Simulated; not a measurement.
# Te4As4S4, PBE: a self-consistent calculation at fixed positions

Program: an electronic-structure code (development build), plane waves with its own PAW datasets. The cell is a known structure type with other elements put in, then strained and with its atoms displaced. It was generated, and needn't be a real material.

## Input

Lengths are in Å, energies in eV and positions fractional. Keys for the starting density, mixing and convergence are left out.

```yaml
crystal:
  lattice:
    - [6.624996, -0.074988, -0.039455]
    - [-0.074988, 6.380679, -0.086302]
    - [-0.039455, -0.086302, 6.675606]
  atoms:
    - { symbol: Te, position: [0.9564, 0.990441, 0.965616] }
    - { symbol: Te, position: [0.475656, 0.054418, 0.525621] }
    - { symbol: Te, position: [0.47481, 0.526938, 0.061863] }
    - { symbol: Te, position: [0.01673, 0.488077, 0.515558] }
    - { symbol: As, position: [0.601334, 0.599366, 0.644722] }
    - { symbol: As, position: [0.867802, 0.399329, 0.119602] }
    - { symbol: As, position: [0.162291, 0.879975, 0.410799] }
    - { symbol: As, position: [0.372747, 0.115886, 0.853338] }
    - { symbol: S, position: [0.352792, 0.369285, 0.372465] }
    - { symbol: S, position: [0.051108, 0.645046, 0.900097] }
    - { symbol: S, position: [0.89907, 0.144323, 0.630008] }
    - { symbol: S, position: [0.56731, 0.940779, 0.126891] }
kpoints:
  mp_grid: { grid: [3, 3, 3], shift: [0.5, 0.0, 0.5] }
magnetization:
  spin_polarized: false
scf:
  occupations: { method: fermi_dirac }
  lower_state_search: "off"
hamiltonian:
  pseudopotentials: { kind: paw }
  xc: pbe
basis:
  ecutwfc: 420
```

## Result

- Free energy: -50944.9423 eV per cell, -4245.4119 eV per atom (its zero depends on the PAW datasets)
- Energy extrapolated to zero smearing: -50944.8051 eV per cell
- Valence electrons: 148
- k-points at the start of the run: 14
- Spin: not polarised

Electrons near each atom are the smooth valence density's integral over a sphere (radii in Å: Te 1.40, As 1.40, S 1.32). The spheres may overlap, only waves up to 11 Å⁻¹ are summed, and the values aren't ionic charges.

| Atom | Electrons |
|---|---|
| Te 1 | 14.08 |
| Te 2 | 14.34 |
| Te 3 | 13.99 |
| Te 4 | 14.07 |
| As 5 | 13.70 |
| As 6 | 13.86 |
| As 7 | 13.97 |
| As 8 | 14.10 |
| S 9 | 5.44 |
| S 10 | 5.36 |
| S 11 | 5.32 |
| S 12 | 5.19 |

Long-wave Fourier components of the smooth valence density, as its integral over the cell times exp(-iG·r), in electrons:

| h k l | d, Å | Re | Im |
|---|---|---|---|
| 0 0 1 | 6.673 | -2.21 | 5.79 |
| 1 0 0 | 6.623 | -3.20 | -5.78 |
| 0 1 0 | 6.378 | -1.19 | -4.10 |
| 1 0 -1 | 4.730 | 3.05 | 19.2 |
| 0 1 -1 | 4.673 | -1.90 | -15.1 |
| 1 0 1 | 4.672 | 0.18 | 2.96 |
| 1 -1 0 | 4.649 | -4.17 | -18.9 |
| 0 1 1 | 4.551 | 0.32 | 2.63 |
| 1 1 0 | 4.542 | -0.61 | -14.4 |
| 1 -1 1 | 3.834 | 24.6 | 18.1 |
| 1 1 -1 | 3.803 | 17.6 | 13.9 |
| 1 -1 -1 | 3.795 | 16.7 | -3.45 |
| 1 1 1 | 3.708 | 17.5 | -8.69 |
| 0 0 2 | 3.337 | 36.4 | -9.32 |

This state isn't known to be the ground state.
